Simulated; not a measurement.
# LaSi2Co2, a composed functional +U: a self-consistent calculation at fixed positions

Program: an electronic-structure code (development build), plane waves with its own PAW datasets. The cell matches entry 1521864 of the Crystallography Open Database, at 1.018 times its volume per atom.

## Input

Lengths are in Å, energies in eV and positions fractional. Keys for the starting density, mixing and convergence are left out.

```yaml
crystal:
  lattice:
    - [0.0, 4.041894, 0.0]
    - [4.041894, 0.0, 0.0]
    - [2.020947, 2.020947, -5.069972]
  atoms:
    - { symbol: La, position: [0.0, 0.0, 0.0] }
    - { symbol: Si, position: [0.38, 0.38, 0.24] }
    - { symbol: Si, position: [0.62, 0.62, 0.76] }
    - { symbol: Co, position: [0.75, 0.25, 0.5] }
    - { symbol: Co, position: [0.25, 0.75, 0.5] }
kpoints:
  mp_grid: { grid: [5, 5, 4], shift: [0.0, 0.0, 0.0] }
magnetization:
  spin_polarized: false
scf:
  occupations: { method: fermi_dirac }
  lower_state_search: "off"
hamiltonian:
  pseudopotentials: { kind: paw }
  xc:
    exchange: { pbe: { weight: 1.0, kappa: 0.896, mu: 0.2593 } }
    correlation: pbesol
  hubbard:
    projectors: all-electron-ortho-atomic
    sites: [{ species: Co, l: d, u: 4.46, j: 0.7 }]
basis:
  ecutwfc: 420
```

## Result

- Free energy: -17884.6655 eV per cell, -3576.9331 eV per atom (its zero depends on the PAW datasets)
- Energy extrapolated to zero smearing: -17884.6145 eV per cell
- Valence electrons: 53
- k-points at the start of the run: 33
- Spin: not polarised

Electrons near each atom are the smooth valence density's integral over a sphere (radii in Å: La 1.40, Si 1.40, Co 1.39). The spheres may overlap, only waves up to 11 Å⁻¹ are summed, and the values aren't ionic charges.

| Atom | Electrons |
|---|---|
| La 1 | 8.30 |
| Si 2 | 3.61 |
| Si 3 | 3.61 |
| Co 4 | 16.78 |
| Co 5 | 16.78 |

Eigenvalues of the Hubbard occupation matrices (for one spin):

- Co 4 3d: 0.62 0.79 0.85 0.85 0.91
- Co 5 3d: 0.62 0.79 0.85 0.85 0.91

Long-wave Fourier components of the smooth valence density, as its integral over the cell times exp(-iG·r), in electrons:

| h k l | d, Å | Re | Im |
|---|---|---|---|
| 0 0 1 | 5.070 | -22.7 | 0.00 |
| 0 1 0 | 3.755 | 2.95 | 0.00 |
| 0 1 1 | 3.755 | 2.95 | 0.00 |
| 1 0 0 | 3.755 | 2.95 | 0.00 |
| 1 0 1 | 3.755 | 2.95 | 0.00 |
| 1 1 1 | 2.858 | -19.2 | 0.00 |
| 1 -1 0 | 2.858 | -19.2 | 0.00 |
| 0 1 2 | 2.593 | 3.83 | 0.00 |
| 0 1 -1 | 2.593 | 3.83 | 0.00 |
| 1 0 2 | 2.593 | 3.83 | 0.00 |
| 1 0 -1 | 2.593 | 3.83 | 0.00 |
| 0 0 2 | 2.535 | 24.5 | 0.00 |
| 1 1 0 | 2.490 | 25.5 | 0.00 |
| 1 1 2 | 2.490 | 25.5 | 0.00 |

This state isn't known to be the ground state.
